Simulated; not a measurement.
# Ir2CPb2Ce, r2SCAN: a self-consistent calculation at fixed positions

Program: an electronic-structure code (development build), plane waves with its own PAW datasets. The cell is a known structure type with other elements put in, at an estimated volume. It was generated, and needn't be a real material.

## Input

Lengths are in Å, energies in eV and positions fractional. Keys for the starting density, mixing and convergence are left out.

```yaml
crystal:
  lattice:
    - [0.0, 4.491602, 0.0]
    - [4.491602, 0.0, 0.0]
    - [2.245801, 2.245801, -6.043066]
  atoms:
    - { symbol: Ir, position: [0.75, 0.25, 0.5] }
    - { symbol: Ir, position: [0.25, 0.75, 0.5] }
    - { symbol: C, position: [0.0, 0.0, 0.0] }
    - { symbol: Pb, position: [0.145, 0.145, 0.71] }
    - { symbol: Pb, position: [0.855, 0.855, 0.29] }
    - { symbol: Ce, position: [0.5, 0.5, 0.0] }
kpoints:
  mp_grid: { grid: [4, 4, 3], shift: [0.0, 0.0, 0.0] }
magnetization:
  spin_polarized: false
scf:
  occupations: { method: fermi_dirac }
  lower_state_search: standard
hamiltonian:
  pseudopotentials: { kind: paw }
  xc: r2scan
basis:
  ecutwfc: 500
```

## Result

- Free energy: -54571.8572 eV per cell, -9095.3095 eV per atom (its zero depends on the PAW datasets)
- Energy extrapolated to zero smearing: -54571.7053 eV per cell
- Valence electrons: 78
- k-points at the start of the run: 17
- Spin: not polarised

Electrons near each atom are the smooth valence density's integral over a sphere (radii in Å: Ir 1.40, C 1.06, Pb 1.40, Ce 1.40). The spheres may overlap, only waves up to 11 Å⁻¹ are summed, and the values aren't ionic charges.

| Atom | Electrons |
|---|---|
| Ir 1 | 16.14 |
| Ir 2 | 16.14 |
| C 3 | 4.49 |
| Pb 4 | 13.01 |
| Pb 5 | 13.01 |
| Ce 6 | 9.15 |

Long-wave Fourier components of the smooth valence density, as its integral over the cell times exp(-iG·r), in electrons:

| h k l | d, Å | Re | Im |
|---|---|---|---|
| 0 0 1 | 6.043 | -22.9 | 0.00 |
| 0 1 0 | 4.210 | 8.30 | 0.00 |
| 0 1 1 | 4.210 | 8.30 | 0.00 |
| 1 0 0 | 4.210 | 8.30 | 0.00 |
| 1 0 1 | 4.210 | 8.30 | 0.00 |
| 1 1 1 | 3.176 | 2.28 | 0.00 |
| 1 -1 0 | 3.176 | 2.28 | 0.00 |
| 0 0 2 | 3.022 | 13.9 | 0.00 |
| 0 1 2 | 2.999 | -15.7 | 0.00 |
| 0 1 -1 | 2.999 | -15.7 | 0.00 |
| 1 0 2 | 2.999 | -15.7 | 0.00 |
| 1 0 -1 | 2.999 | -15.7 | 0.00 |
| 1 1 0 | 2.811 | 21.6 | 0.00 |
| 1 1 2 | 2.811 | 21.6 | 0.00 |

This state isn't known to be the ground state.
